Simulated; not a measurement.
# O8Hg2Lu2, a composed functional: a self-consistent calculation at fixed positions

Program: an electronic-structure code (development build), plane waves with its own PAW datasets. The cell is a known structure type with other elements put in, at an estimated volume. It was generated, and needn't be a real material.

## Input

Lengths are in Å, energies in eV and positions fractional. Keys for the starting density, mixing and convergence are left out.

```yaml
crystal:
  lattice:
    - [5.396235, 0.0, 0.0]
    - [0.0, 5.585722, 0.0]
    - [-0.552136, 0.0, 5.183609]
  atoms:
    - { symbol: O, position: [0.0995, 0.0844, 0.2505] }
    - { symbol: O, position: [0.4005, 0.0844, 0.7495] }
    - { symbol: O, position: [0.9005, 0.9156, 0.7495] }
    - { symbol: O, position: [0.5995, 0.9156, 0.2505] }
    - { symbol: O, position: [0.5018, 0.433, 0.2704] }
    - { symbol: O, position: [0.9982, 0.433, 0.7296] }
    - { symbol: O, position: [0.4982, 0.567, 0.7296] }
    - { symbol: O, position: [0.0018, 0.567, 0.2704] }
    - { symbol: Hg, position: [0.25, 0.3038, 0.0] }
    - { symbol: Hg, position: [0.75, 0.6962, 0.0] }
    - { symbol: Lu, position: [0.25, 0.7681, 0.5] }
    - { symbol: Lu, position: [0.75, 0.2319, 0.5] }
kpoints:
  mp_grid: { grid: [4, 3, 4], shift: [0.5, 0.5, 0.5] }
magnetization:
  spin_polarized: false
scf:
  occupations: { method: methfessel_paxton, width: 0.2688 }
  lower_state_search: "off"
hamiltonian:
  pseudopotentials: { kind: paw }
  xc:
    exchange: { pbe: { weight: 1.0, kappa: 0.969, mu: 0.138 } }
    correlation: pbe
basis:
  ecutwfc: 420
```

## Result

- Free energy: -61077.8392 eV per cell, -5089.8199 eV per atom (its zero depends on the PAW datasets)
- Energy extrapolated to zero smearing: -61077.8325 eV per cell
- Valence electrons: 138
- k-points at the start of the run: 16
- Spin: not polarised

Electrons near each atom are the smooth valence density's integral over a sphere (radii in Å: O 0.95, Hg 1.40, Lu 1.40). The spheres may overlap, only waves up to 11 Å⁻¹ are summed, and the values aren't ionic charges.

| Atom | Electrons |
|---|---|
| O 1 | 5.52 |
| O 2 | 5.52 |
| O 3 | 5.52 |
| O 4 | 5.52 |
| O 5 | 5.64 |
| O 6 | 5.64 |
| O 7 | 5.64 |
| O 8 | 5.64 |
| Hg 9 | 19.02 |
| Hg 10 | 19.02 |
| Lu 11 | 23.15 |
| Lu 12 | 23.15 |

Long-wave Fourier components of the smooth valence density, as its integral over the cell times exp(-iG·r), in electrons:

| h k l | d, Å | Re | Im |
|---|---|---|---|
| 0 1 0 | 5.586 | -7.35 | 0.00 |
| 0 0 1 | 5.184 | -12.5 | 0.00 |
| 1 1 0 | 3.870 | 5.11 | 0.00 |
| 1 -1 0 | 3.870 | -5.11 | 0.00 |
| 0 1 1 | 3.800 | -11.7 | 0.00 |
| 0 1 -1 | 3.800 | -11.7 | 0.00 |
| 1 1 -1 | 3.221 | -60.0 | 0.00 |
| 1 -1 -1 | 3.221 | 60.0 | 0.00 |
| 1 1 1 | 2.993 | -57.3 | 0.00 |
| 1 -1 1 | 2.993 | 57.3 | 0.00 |
| 0 2 0 | 2.793 | -30.6 | 0.00 |
| 2 0 0 | 2.683 | -32.9 | 0.00 |
| 0 0 2 | 2.592 | 21.8 | 0.00 |
| 2 0 -1 | 2.493 | 22.9 | 0.00 |

This state isn't known to be the ground state.
